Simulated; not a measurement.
# Sn2Ta6, LDA: a self-consistent calculation at fixed positions

Program: an electronic-structure code (development build), plane waves with its own PAW datasets. The cell is a known structure type with other elements put in, at an estimated volume. It was generated, and needn't be a real material.

## Input

Lengths are in Å, energies in eV and positions fractional. Keys for the starting density, mixing and convergence are left out.

```yaml
crystal:
  lattice:
    - [5.25869, 0.0, 0.0]
    - [0.0, 5.25869, 0.0]
    - [0.0, 0.0, 5.25869]
  atoms:
    - { symbol: Sn, position: [0.0, 0.0, 0.0] }
    - { symbol: Sn, position: [0.5, 0.5, 0.5] }
    - { symbol: Ta, position: [0.25, 0.0, 0.5] }
    - { symbol: Ta, position: [0.5, 0.75, 0.0] }
    - { symbol: Ta, position: [0.75, 0.0, 0.5] }
    - { symbol: Ta, position: [0.5, 0.25, 0.0] }
    - { symbol: Ta, position: [0.0, 0.5, 0.75] }
    - { symbol: Ta, position: [0.0, 0.5, 0.25] }
kpoints:
  mp_grid: { grid: [4, 4, 4], shift: [0.5, 0.5, 0.5] }
magnetization:
  spin_polarized: false
scf:
  occupations: { method: fermi_dirac }
  lower_state_search: "off"
hamiltonian:
  pseudopotentials: { kind: paw }
  xc: lda
basis:
  ecutwfc: 420
```

## Result

- Free energy: -69855.4541 eV per cell, -8731.9318 eV per atom (its zero depends on the PAW datasets)
- Energy extrapolated to zero smearing: -69855.3115 eV per cell
- Valence electrons: 106
- k-points at the start of the run: 4
- Spin: not polarised

Electrons near each atom are the smooth valence density's integral over a sphere (radii in Å: Sn 1.40, Ta 1.40). The spheres may overlap, only waves up to 11 Å⁻¹ are summed, and the values aren't ionic charges.

| Atom | Electrons |
|---|---|
| Sn 1 | 12.68 |
| Sn 2 | 12.68 |
| Ta 3 | 11.37 |
| Ta 4 | 11.37 |
| Ta 5 | 11.37 |
| Ta 6 | 11.37 |
| Ta 7 | 11.37 |
| Ta 8 | 11.37 |

Long-wave Fourier components of the smooth valence density, as its integral over the cell times exp(-iG·r), in electrons:

| h k l | d, Å | Re | Im |
|---|---|---|---|
| 0 1 1 | 3.719 | 2.78 | 0.00 |
| 0 1 -1 | 3.719 | 2.78 | 0.00 |
| 1 0 1 | 3.719 | 2.78 | 0.00 |
| 1 0 -1 | 3.719 | 2.78 | 0.00 |
| 1 1 0 | 3.719 | 2.78 | 0.00 |
| 1 -1 0 | 3.719 | 2.78 | 0.00 |
| 0 0 2 | 2.629 | 25.7 | 0.00 |
| 0 2 0 | 2.629 | 25.7 | 0.00 |
| 2 0 0 | 2.629 | 25.7 | 0.00 |
| 0 1 2 | 2.352 | 18.4 | 0.00 |
| 0 1 -2 | 2.352 | 18.4 | 0.00 |
| 0 2 1 | 2.352 | -18.4 | 0.00 |
| 0 2 -1 | 2.352 | -18.4 | 0.00 |
| 1 0 2 | 2.352 | -18.4 | 0.00 |

This state isn't known to be the ground state.
